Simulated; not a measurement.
# CdBrO4, B3LYP5: a self-consistent calculation at fixed positions

Program: an electronic-structure code (development build), plane waves with its own PAW datasets. The cell is a known structure type with other elements put in, at an estimated volume. It was generated, and needn't be a real material.

## Input

Lengths are in Å, energies in eV and positions fractional. Keys for the starting density, mixing and convergence are left out.

```yaml
crystal:
  lattice:
    - [0.0, 3.840979, 3.840979]
    - [3.840979, 0.0, 3.840979]
    - [3.840979, 3.840979, 0.0]
  atoms:
    - { symbol: Cd, position: [0.5, 0.5, 0.5] }
    - { symbol: Br, position: [0.0, 0.0, 0.0] }
    - { symbol: O, position: [0.127, 0.127, 0.127] }
    - { symbol: O, position: [0.619, 0.127, 0.127] }
    - { symbol: O, position: [0.127, 0.127, 0.619] }
    - { symbol: O, position: [0.127, 0.619, 0.127] }
kpoints:
  mp_grid: { grid: [2, 2, 2], shift: [0, 0, 0] }
magnetization:
  spin_polarized: false
scf:
  occupations: { method: fermi_dirac, width: 0.0555 }
hamiltonian:
  pseudopotentials: { kind: paw }
  xc: b3lyp5
basis:
  ecutwfc: 420
```

## Result

The hybrid ran on the mesh above. Its free energy and density were then corrected to a 4×4×4 mesh, by adding the change that a BLYP run showed between the two meshes.

- Free energy: -13314.0603 eV per cell, -2219.0100 eV per atom (its zero depends on the PAW datasets)
- Valence electrons: 51
- k-points at the start of the run: 3
- Spin: not polarised

Electrons near each atom are the smooth valence density's integral over a sphere (radii in Å: Cd 1.40, Br 1.40, O 0.95). The spheres may overlap, only waves up to 11 Å⁻¹ are summed, and the values aren't ionic charges.

| Atom | Electrons |
|---|---|
| Cd 1 | 18.34 |
| Br 2 | 8.58 |
| O 3 | 5.64 |
| O 4 | 5.64 |
| O 5 | 5.64 |
| O 6 | 5.64 |

Long-wave Fourier components of the smooth valence density, as its integral over the cell times exp(-iG·r), in electrons:

| h k l | d, Å | Re | Im |
|---|---|---|---|
| 0 1 0 | 4.435 | -4.98 | -7.77 |
| 1 0 0 | 4.435 | -4.98 | -7.77 |
| 1 1 1 | 4.435 | -4.98 | 7.77 |
| 0 0 1 | 4.435 | -4.98 | -7.77 |
| 1 1 0 | 3.841 | 18.3 | 0.00 |
| 0 1 1 | 3.841 | 18.3 | 0.00 |
| 1 0 1 | 3.841 | 18.3 | 0.00 |
| 0 1 -1 | 2.716 | 14.3 | 0.00 |
| 1 0 -1 | 2.716 | 14.3 | 0.00 |
| 1 2 1 | 2.716 | 14.3 | 0.00 |
| 1 -1 0 | 2.716 | 14.3 | 0.00 |
| 2 1 1 | 2.716 | 14.3 | 0.00 |
| 1 1 2 | 2.716 | 14.3 | 0.00 |
| 0 2 1 | 2.316 | -14.8 | -5.11 |

This state isn't known to be the ground state.
